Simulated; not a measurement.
# CuNi2Ge2, a composed functional: a self-consistent calculation at fixed positions

Program: an electronic-structure code (development build), plane waves with its own PAW datasets. The cell is a known structure type with other elements put in, then strained and with its atoms displaced. It was generated, and needn't be a real material.

## Input

Lengths are in Å, energies in eV and positions fractional. Keys for the starting density, mixing and convergence are left out.

```yaml
crystal:
  lattice:
    - [-0.106403, 3.824294, 0.038755]
    - [3.8608, -0.106403, -0.011469]
    - [1.890416, 1.814282, -4.624202]
  atoms:
    - { symbol: Cu, position: [0.940763, 0.992062, 0.996857], spin: 1.0 }
    - { symbol: Ni, position: [0.748577, 0.263375, 0.509669], spin: 2.0 }
    - { symbol: Ni, position: [0.237145, 0.70076, 0.529565], spin: 2.0 }
    - { symbol: Ge, position: [0.368898, 0.365593, 0.247195] }
    - { symbol: Ge, position: [0.648088, 0.655007, 0.71541] }
kpoints:
  mp_grid: { grid: [3, 3, 2], shift: [0, 0, 0] }
magnetization:
  spin_polarized: true
scf:
  occupations: { method: fermi_dirac }
hamiltonian:
  pseudopotentials: { kind: paw }
  xc:
    exchange: pbe
    correlation: pbe
    exx: { coeff: 0.357, omega: 0.315 }
basis:
  ecutwfc: 420
```

## Result

The hybrid ran on the mesh above. Its free energy and density were then corrected to a 5×5×4 mesh, by adding the change that a PBE run showed between the two meshes.

- Free energy: -26889.1618 eV per cell, -5377.8324 eV per atom (its zero depends on the PAW datasets)
- Valence electrons: 83
- k-points at the start of the run: 10
- Spin: collinear
- Total spin moment of the cell: about 0.0 μB

Electrons near each atom are the smooth valence density's integral over a sphere (radii in Å: Cu 1.40, Ni 1.38, Ge 1.40). The spheres may overlap, only waves up to 11 Å⁻¹ are summed, and the values aren't ionic charges. The spin moments are the program's own, from other spheres that don't overlap.

| Atom | Electrons | Spin moment, μB |
|---|---|---|
| Cu 1 | 18.23 | 0.00 |
| Ni 2 | 18.40 | 0.04 |
| Ni 3 | 18.42 | -0.04 |
| Ge 4 | 13.28 | 0.00 |
| Ge 5 | 13.90 | 0.00 |

Long-wave Fourier components of the smooth valence density, as its integral over the cell times exp(-iG·r), in electrons:

| h k l | d, Å | Re | Im |
|---|---|---|---|
| 0 0 1 | 4.637 | -17.0 | 3.99 |
| 0 1 1 | 3.567 | 4.31 | 0.24 |
| 1 0 0 | 3.556 | 2.15 | 6.47 |
| 0 1 0 | 3.554 | -3.07 | 0.97 |
| 1 0 1 | 3.508 | 0.49 | 4.95 |
| 1 -1 0 | 2.792 | 5.85 | 6.49 |
| 1 1 1 | 2.642 | 4.90 | 5.03 |
| 1 0 -1 | 2.426 | 23.7 | 1.77 |
| 0 1 2 | 2.418 | 23.9 | 3.58 |
| 1 -1 -1 | 2.411 | 35.4 | 5.35 |
| 0 1 -1 | 2.406 | 33.0 | -0.74 |
| 1 0 2 | 2.380 | 22.5 | 7.99 |
| 1 -1 1 | 2.373 | 33.0 | -0.36 |
| 0 0 2 | 2.319 | 19.9 | -8.96 |

This state isn't known to be the ground state.
